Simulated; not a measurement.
# CsSbF6, PBE: a self-consistent calculation at fixed positions

Program: an electronic-structure code (development build), plane waves with its own PAW datasets. The cell is strained, with displaced atoms. It was generated, and needn't be a real material.

## Input

Lengths are in Å, energies in eV and positions fractional. Keys for the starting density, mixing and convergence are left out.

```yaml
crystal:
  lattice:
    - [4.052424, 2.348165, 2.785492]
    - [-4.07636, 2.335367, 2.830448]
    - [-0.023051, -4.725024, 2.84235]
  atoms:
    - { symbol: Cs, position: [0.491922, 0.507769, 0.484337] }
    - { symbol: Sb, position: [0.995746, 0.002533, 0.995208] }
    - { symbol: F, position: [0.195559, 0.280954, 0.914763] }
    - { symbol: F, position: [0.907641, 0.206321, 0.291699] }
    - { symbol: F, position: [0.288907, 0.915696, 0.198823] }
    - { symbol: F, position: [0.808655, 0.713585, 0.087524] }
    - { symbol: F, position: [0.075961, 0.802491, 0.706879] }
    - { symbol: F, position: [0.723199, 0.082809, 0.801268] }
kpoints:
  mp_grid: { grid: [4, 4, 4], shift: [0.0, 0.0, 0.0] }
magnetization:
  spin_polarized: false
scf:
  occupations: { method: fermi_dirac }
  lower_state_search: "off"
hamiltonian:
  pseudopotentials: { kind: paw }
  xc: pbe
basis:
  ecutwfc: 420
```

## Result

- Free energy: -17009.1493 eV per cell, -2126.1437 eV per atom (its zero depends on the PAW datasets)
- Energy extrapolated to zero smearing: -17009.1493 eV per cell
- Valence electrons: 66
- k-points at the start of the run: 36
- Spin: not polarised

Electrons near each atom are the smooth valence density's integral over a sphere (radii in Å: Cs 1.40, Sb 1.40, F 0.96). The spheres may overlap, only waves up to 11 Å⁻¹ are summed, and the values aren't ionic charges.

| Atom | Electrons |
|---|---|
| Cs 1 | 6.68 |
| Sb 2 | 13.99 |
| F 3 | 6.72 |
| F 4 | 6.67 |
| F 5 | 6.69 |
| F 6 | 6.71 |
| F 7 | 6.70 |
| F 8 | 6.75 |

Long-wave Fourier components of the smooth valence density, as its integral over the cell times exp(-iG·r), in electrons:

| h k l | d, Å | Re | Im |
|---|---|---|---|
| 0 0 1 | 5.449 | 17.7 | -0.38 |
| 0 1 0 | 5.422 | 18.3 | 0.02 |
| 1 0 0 | 5.380 | 19.0 | 0.62 |
| 1 0 -1 | 4.081 | 14.8 | -1.07 |
| 0 1 -1 | 4.071 | 14.6 | -1.71 |
| 1 -1 0 | 4.064 | 14.6 | 0.72 |
| 0 1 1 | 3.651 | 14.9 | 0.69 |
| 1 0 1 | 3.617 | 14.4 | 1.60 |
| 1 1 0 | 3.613 | 14.6 | 0.14 |
| 1 -1 -1 | 3.273 | 12.6 | -1.16 |
| 1 1 -1 | 3.249 | 11.7 | -0.24 |
| 1 -1 1 | 3.243 | 11.6 | 1.20 |
| 1 1 1 | 2.819 | -19.9 | 0.14 |
| 0 0 2 | 2.724 | -1.99 | 0.81 |

This state isn't known to be the ground state.
